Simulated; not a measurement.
# Te2AgSb, r2SCAN: a self-consistent calculation at fixed positions

Program: an electronic-structure code (development build), plane waves with its own PAW datasets. The cell matches entry 4111784 of the Crystallography Open Database, at 0.967 times its volume per atom.

## Input

Lengths are in Å, energies in eV and positions fractional. Keys for the starting density, mixing and convergence are left out.

```yaml
crystal:
  lattice:
    - [2.12133994, 1.22475758, 6.92838189]
    - [-2.12133994, 1.22475758, 6.92838189]
    - [0.0, -2.44951516, 6.92838189]
  atoms:
    - { symbol: Te, position: [0.24998, 0.24998, 0.24998] }
    - { symbol: Te, position: [0.75002, 0.75002, 0.75002] }
    - { symbol: Ag, position: [0.5, 0.5, 0.5] }
    - { symbol: Sb, position: [0.0, 0.0, 0.0] }
kpoints:
  mp_grid: { grid: [5, 5, 5], shift: [0.5, 0.5, 0.5] }
magnetization:
  spin_polarized: false
scf:
  occupations: { method: fermi_dirac, width: 0.0425 }
  lower_state_search: "off"
hamiltonian:
  pseudopotentials: { kind: paw }
  xc: r2scan
basis:
  ecutwfc: 500
```

## Result

- Free energy: -28092.9225 eV per cell, -7023.2306 eV per atom (its zero depends on the PAW datasets)
- Energy extrapolated to zero smearing: -28092.9176 eV per cell
- Valence electrons: 66
- k-points at the start of the run: 19
- Spin: not polarised

Electrons near each atom are the smooth valence density's integral over a sphere (radii in Å: Te 1.40, Ag 1.40, Sb 1.40). The spheres may overlap, only waves up to 11 Å⁻¹ are summed, and the values aren't ionic charges.

| Atom | Electrons |
|---|---|
| Te 1 | 14.13 |
| Te 2 | 14.13 |
| Ag 3 | 17.97 |
| Sb 4 | 12.97 |

Long-wave Fourier components of the smooth valence density, as its integral over the cell times exp(-iG·r), in electrons:

| h k l | d, Å | Re | Im |
|---|---|---|---|
| 1 1 1 | 6.928 | -4.22 | 0.00 |
| 0 1 0 | 3.618 | -4.10 | 0.00 |
| 0 0 1 | 3.618 | -4.10 | 0.00 |
| 1 0 0 | 3.618 | -4.10 | 0.00 |
| 2 2 2 | 3.464 | 2.63 | 0.00 |
| 1 1 0 | 3.464 | 2.62 | 0.00 |
| 0 1 1 | 3.464 | 2.62 | 0.00 |
| 1 0 1 | 3.464 | 2.62 | 0.00 |
| 1 2 1 | 3.000 | 40.2 | 0.00 |
| 1 1 2 | 3.000 | 40.2 | 0.00 |
| 2 1 1 | 3.000 | 40.2 | 0.00 |
| 2 2 1 | 2.753 | -3.65 | 0.00 |
| 1 2 2 | 2.753 | -3.65 | 0.00 |
| 2 1 2 | 2.753 | -3.65 | 0.00 |

This state isn't known to be the ground state.
